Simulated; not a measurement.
# Rh2ScGa2, a composed functional: a self-consistent calculation at fixed positions

Program: an electronic-structure code (development build), plane waves with its own PAW datasets. The cell is a known structure type with other elements put in, then strained and with its atoms displaced. It was generated, and needn't be a real material.

## Input

Lengths are in Å, energies in eV and positions fractional. Keys for the starting density, mixing and convergence are left out.

```yaml
crystal:
  lattice:
    - [-0.061927, 4.079024, -0.008659]
    - [4.00824, -0.061927, 0.05268]
    - [1.907355, 2.019364, -4.938028]
  atoms:
    - { symbol: Rh, position: [0.763264, 0.256367, 0.519193] }
    - { symbol: Rh, position: [0.232056, 0.770236, 0.503499] }
    - { symbol: Sc, position: [0.994223, 0.029291, 0.98939] }
    - { symbol: Ga, position: [0.352796, 0.367547, 0.299735] }
    - { symbol: Ga, position: [0.683097, 0.624765, 0.731637] }
kpoints:
  mp_grid: { grid: [5, 5, 4], shift: [0.5, 0.5, 0.5] }
magnetization:
  spin_polarized: false
scf:
  occupations: { method: fermi_dirac, width: 0.0125 }
  lower_state_search: "off"
hamiltonian:
  pseudopotentials: { kind: paw }
  xc:
    exchange: { pbe: { weight: 1.0, kappa: 0.573, mu: 0.1311 } }
    correlation: pbesol
basis:
  ecutwfc: 420
```

## Result

- Free energy: -22289.4535 eV per cell, -4457.8907 eV per atom (its zero depends on the PAW datasets)
- Energy extrapolated to zero smearing: -22289.4529 eV per cell
- Valence electrons: 71
- k-points at the start of the run: 50
- Spin: not polarised

Electrons near each atom are the smooth valence density's integral over a sphere (radii in Å: Rh 1.40, Sc 1.40, Ga 1.40). The spheres may overlap, only waves up to 11 Å⁻¹ are summed, and the values aren't ionic charges.

| Atom | Electrons |
|---|---|
| Rh 1 | 16.79 |
| Rh 2 | 16.86 |
| Sc 3 | 9.32 |
| Ga 4 | 13.00 |
| Ga 5 | 13.19 |

Long-wave Fourier components of the smooth valence density, as its integral over the cell times exp(-iG·r), in electrons:

| h k l | d, Å | Re | Im |
|---|---|---|---|
| 0 0 1 | 4.959 | -24.5 | 3.08 |
| 1 0 1 | 3.776 | -10.9 | 4.13 |
| 1 0 0 | 3.766 | -0.36 | 1.48 |
| 0 1 0 | 3.749 | -5.64 | -1.79 |
| 0 1 1 | 3.681 | -3.81 | -0.05 |
| 1 -1 0 | 2.902 | 2.58 | -3.10 |
| 1 1 1 | 2.815 | 3.12 | -0.91 |
| 0 1 -1 | 2.583 | 17.7 | 0.40 |
| 1 0 2 | 2.573 | 21.9 | -3.69 |
| 1 0 -1 | 2.563 | 20.2 | -0.47 |
| 1 -1 1 | 2.529 | 23.1 | 1.94 |
| 0 1 2 | 2.517 | 19.3 | -2.64 |
| 1 -1 -1 | 2.481 | 15.6 | 4.08 |
| 0 0 2 | 2.479 | 8.04 | 1.09 |

This state isn't known to be the ground state.
